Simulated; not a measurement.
# Ti2O4, r2SCAN +U with spin-orbit coupling: a self-consistent calculation at fixed positions

Program: an electronic-structure code (development build), plane waves with its own PAW datasets. The cell is strained, with displaced atoms. It was generated, and needn't be a real material.

## Input

Lengths are in Å, energies in eV and positions fractional. Keys for the starting density, mixing and convergence are left out.

```yaml
crystal:
  lattice:
    - [-1.98910576, 2.06467648, 4.79888505]
    - [1.84496725, -1.95102921, 4.6964213]
    - [1.97438892, 1.93631237, -4.75371295]
  atoms:
    - { symbol: Ti, position: [0.03758947, 0.01731714, 0.05438127], spin: 1, spin_axis: [0.35901, 0.35208, -0.86438] }
    - { symbol: Ti, position: [0.73173358, 0.23645356, 0.48885666], spin: 1, spin_axis: [0.35901, 0.35208, -0.86438] }
    - { symbol: O, position: [0.16024496, 0.1938897, 0.99487181] }
    - { symbol: O, position: [0.94600094, 0.42362771, 0.50554738] }
    - { symbol: O, position: [0.57443303, 0.05548091, 0.48410073] }
    - { symbol: O, position: [0.82517203, 0.85861011, 0.03158926] }
kpoints:
  mp_grid: { grid: [5, 5, 6], shift: [0.5, 0.0, 0.5] }
magnetization:
  noncollinear: true
  spin_orbit: true
scf:
  occupations: { method: cold, width: 0.1565 }
hamiltonian:
  pseudopotentials: { kind: paw_fr }
  xc: r2scan
  hubbard:
    projectors: all-electron-ortho-atomic
    sites: [{ species: Ti, l: d, u: 7.03, j: 0.97 }]
basis:
  ecutwfc: 500
```

## Result

- Free energy: -7276.1244 eV per cell, -1212.6874 eV per atom (its zero depends on the PAW datasets)
- Energy extrapolated to zero smearing: -7276.1244 eV per cell
- Valence electrons: 48
- k-points at the start of the run: 150
- Spin: spinor wavefunctions, with every site's spin moment under 0.01 μB

Electrons near each atom are the smooth valence density's integral over a sphere (radii in Å: Ti 1.40, O 0.95). The spheres may overlap, only waves up to 11 Å⁻¹ are summed, and the values aren't ionic charges.

| Atom | Electrons |
|---|---|
| Ti 1 | 12.73 |
| Ti 2 | 12.68 |
| O 3 | 5.93 |
| O 4 | 5.90 |
| O 5 | 6.05 |
| O 6 | 5.98 |

Eigenvalues of the Hubbard occupation matrices (spin and orbital together):

- Ti 1 3d: 0.09 0.09 0.17 0.17 0.18 0.18 0.24 0.24 0.34 0.34
- Ti 2 3d: 0.08 0.08 0.16 0.16 0.20 0.20 0.23 0.23 0.34 0.34

Long-wave Fourier components of the smooth valence density, as its integral over the cell times exp(-iG·r), in electrons:

| h k l | d, Å | Re | Im |
|---|---|---|---|
| 1 1 -1 | 4.745 | 0.38 | -1.16 |
| 1 0 0 | 3.717 | 12.3 | 10.4 |
| 0 1 -1 | 3.656 | 11.6 | 14.2 |
| 1 0 -1 | 3.579 | 11.7 | -11.2 |
| 0 1 0 | 3.506 | 13.5 | -13.5 |
| 1 -1 0 | 2.772 | -0.18 | 1.88 |
| 0 0 1 | 2.752 | -0.43 | -3.68 |
| 2 1 -1 | 2.510 | 0.10 | 0.29 |
| 2 1 -2 | 2.473 | -3.82 | -1.97 |
| 1 2 -2 | 2.454 | -0.92 | 4.08 |
| 2 0 -1 | 2.434 | 2.14 | 0.15 |
| 1 2 -1 | 2.401 | -2.78 | -0.94 |
| 1 1 -2 | 2.387 | 1.66 | 2.34 |
| 1 1 0 | 2.375 | 2.06 | -0.35 |

This state isn't known to be the ground state.
